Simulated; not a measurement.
# Rh4Sn4, LDA: a self-consistent calculation at fixed positions

Program: an electronic-structure code (development build), plane waves with its own PAW datasets. The cell matches entry 9008915 of the Crystallography Open Database, at 1.027 times its volume per atom.

## Input

Lengths are in Å, energies in eV and positions fractional. Keys for the starting density, mixing and convergence are left out.

```yaml
crystal:
  lattice:
    - [4.37928594, 0.0, 5.6052842]
    - [-2.18964297, 3.79257262, 0.0]
    - [4.37928594, 0.0, -5.6052842]
  atoms:
    - { symbol: Rh, position: [0.0, 0.0, 0.0], spin: 1.0 }
    - { symbol: Rh, position: [0.5, 0.0, 0.5], spin: 1.0 }
    - { symbol: Rh, position: [0.25, 0.0, 0.75], spin: 1.0 }
    - { symbol: Rh, position: [0.75, 0.0, 0.25], spin: 1.0 }
    - { symbol: Sn, position: [0.291665, 0.66667, 0.041665] }
    - { symbol: Sn, position: [0.791665, 0.66667, 0.541665] }
    - { symbol: Sn, position: [0.20833, 0.33333, 0.45833] }
    - { symbol: Sn, position: [0.70833, 0.33333, 0.95833] }
kpoints:
  mp_grid: { grid: [3, 5, 3], shift: [0.5, 0.5, 0.5] }
magnetization:
  spin_polarized: true
scf:
  occupations: { method: gaussian, width: 0.0345 }
hamiltonian:
  pseudopotentials: { kind: paw }
  xc: lda
basis:
  ecutwfc: 420
```

## Result

- Free energy: -48632.9052 eV per cell, -6079.1132 eV per atom (its zero depends on the PAW datasets)
- Energy extrapolated to zero smearing: -48632.9020 eV per cell
- Valence electrons: 124
- k-points at the start of the run: 16
- Spin: collinear, with every site's spin moment under 0.01 μB

Electrons near each atom are the smooth valence density's integral over a sphere (radii in Å: Rh 1.40, Sn 1.40). The spheres may overlap, only waves up to 11 Å⁻¹ are summed, and the values aren't ionic charges.

| Atom | Electrons |
|---|---|
| Rh 1 | 16.09 |
| Rh 2 | 16.09 |
| Rh 3 | 16.09 |
| Rh 4 | 16.09 |
| Sn 5 | 12.14 |
| Sn 6 | 12.14 |
| Sn 7 | 12.14 |
| Sn 8 | 12.14 |

Long-wave Fourier components of the smooth valence density, as the integral over the cell of the density times exp(-iG·r), in electrons:

| h k l | d, Å | Re | Im |
|---|---|---|---|
| 1 0 1 | 3.793 | 31.1 | 0.00 |
| 0 1 0 | 3.793 | 31.1 | 0.00 |
| 1 -1 1 | 3.793 | 31.1 | 0.00 |
| 0 0 2 | 3.141 | 29.1 | 0.00 |
| 2 0 0 | 3.141 | -29.1 | 0.00 |
| 1 1 -1 | 3.141 | 29.1 | 0.00 |
| 1 -1 -1 | 3.141 | -29.1 | 0.00 |
| 0 1 -2 | 3.141 | -29.1 | 0.00 |
| 2 -1 0 | 3.141 | 29.1 | 0.00 |
| 2 0 -2 | 2.803 | 9.45 | 0.00 |
| 1 0 -3 | 2.254 | 43.7 | 0.00 |
| 3 0 -1 | 2.254 | 43.7 | 0.00 |
| 1 1 -3 | 2.254 | 43.7 | 0.00 |
| 2 1 -2 | 2.254 | 43.7 | 0.00 |

This state isn't known to be the ground state.
